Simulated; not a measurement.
# Re2Ca2S2O2, r2SCAN with spin-orbit coupling: a self-consistent calculation at fixed positions

Program: an electronic-structure code (development build), plane waves with its own PAW datasets. The cell is a known structure type with other elements put in, then strained and with its atoms displaced. It was generated, and needn't be a real material.

## Input

Lengths are in Å, energies in eV and positions fractional. Keys for the starting density, mixing and convergence are left out.

```yaml
crystal:
  lattice:
    - [1.950489, 3.201985, -0.002056]
    - [-1.828266, 3.13142, -0.01549]
    - [0.040637, -0.030643, 11.605732]
  atoms:
    - { symbol: Re, position: [0.02944, 0.991734, 0.457084], spin: 2, spin_axis: [0.0035, -0.00264, 0.99999] }
    - { symbol: Re, position: [0.967834, 0.002071, 0.929026], spin: 2, spin_axis: [0.0035, -0.00264, 0.99999] }
    - { symbol: Ca, position: [0.33721, 0.350144, 0.70067] }
    - { symbol: Ca, position: [0.729379, 0.663426, 0.204448] }
    - { symbol: S, position: [0.683557, 0.642522, 0.537682] }
    - { symbol: S, position: [0.329449, 0.382515, 0.040384] }
    - { symbol: O, position: [0.011563, 0.98298, 0.279335] }
    - { symbol: O, position: [0.984313, 0.989186, 0.767123] }
kpoints:
  mp_grid: { grid: [6, 6, 2], shift: [0.5, 0.5, 0.5] }
magnetization:
  noncollinear: true
  spin_orbit: true
scf:
  occupations: { method: fermi_dirac }
hamiltonian:
  pseudopotentials: { kind: paw_fr }
  xc: r2scan
basis:
  ecutwfc: 500
```

## Result

- Free energy: -28307.2313 eV per cell, -3538.4039 eV per atom (its zero depends on the PAW datasets)
- Energy extrapolated to zero smearing: -28307.1567 eV per cell
- Valence electrons: 74
- k-points at the start of the run: 72
- Spin: spinor wavefunctions
- Total spin moment of the cell: about (0.0, 0.0, 0.4) μB

Electrons near each atom are the smooth valence density's integral over a sphere (radii in Å: Re 1.40, Ca 1.40, S 1.32, O 0.95). The spheres may overlap, only waves up to 11 Å⁻¹ are summed, and the values aren't ionic charges. The spin moments are the program's own, under a smooth weight round each atom that overlaps its neighbours', so an atom can show some of a neighbour's spin and they needn't add up to the total.

| Atom | Electrons | Spin moment (x, y, z), μB |
|---|---|---|
| Re 1 | 13.74 | 0.00, 0.00, -0.01 |
| Re 2 | 13.66 | 0.00, 0.01, 0.28 |
| Ca 3 | 8.66 | 0.00, 0.00, 0.00 |
| Ca 4 | 8.64 | 0.00, 0.00, 0.00 |
| S 5 | 5.78 | 0.00, 0.00, 0.00 |
| S 6 | 5.53 | 0.00, 0.00, 0.01 |
| O 7 | 5.71 | 0.00, 0.00, 0.00 |
| O 8 | 5.80 | 0.00, 0.00, 0.03 |

Long-wave Fourier components of the smooth valence density, as its integral over the cell times exp(-iG·r), in electrons:

| h k l | d, Å | Re | Im |
|---|---|---|---|
| 0 0 1 | 11.605 | -1.56 | 2.26 |
| 0 0 2 | 5.803 | 2.90 | 5.62 |
| 0 0 3 | 3.869 | -3.51 | 2.43 |
| 1 0 0 | 3.299 | 20.5 | 1.20 |
| 0 1 0 | 3.190 | 16.2 | 1.76 |
| 1 0 1 | 3.176 | 6.72 | 0.71 |
| 1 0 -1 | 3.170 | -7.65 | 2.20 |
| 1 1 0 | 3.165 | 17.4 | 3.45 |
| 0 1 -1 | 3.083 | -9.57 | -2.73 |
| 0 1 1 | 3.069 | 7.46 | -0.36 |
| 1 1 -1 | 3.058 | 7.77 | 1.44 |
| 1 1 1 | 3.049 | -9.80 | 8.07 |
| 0 0 4 | 2.901 | 16.4 | 16.2 |
| 1 0 2 | 2.872 | 3.73 | 14.3 |

This state isn't known to be the ground state.
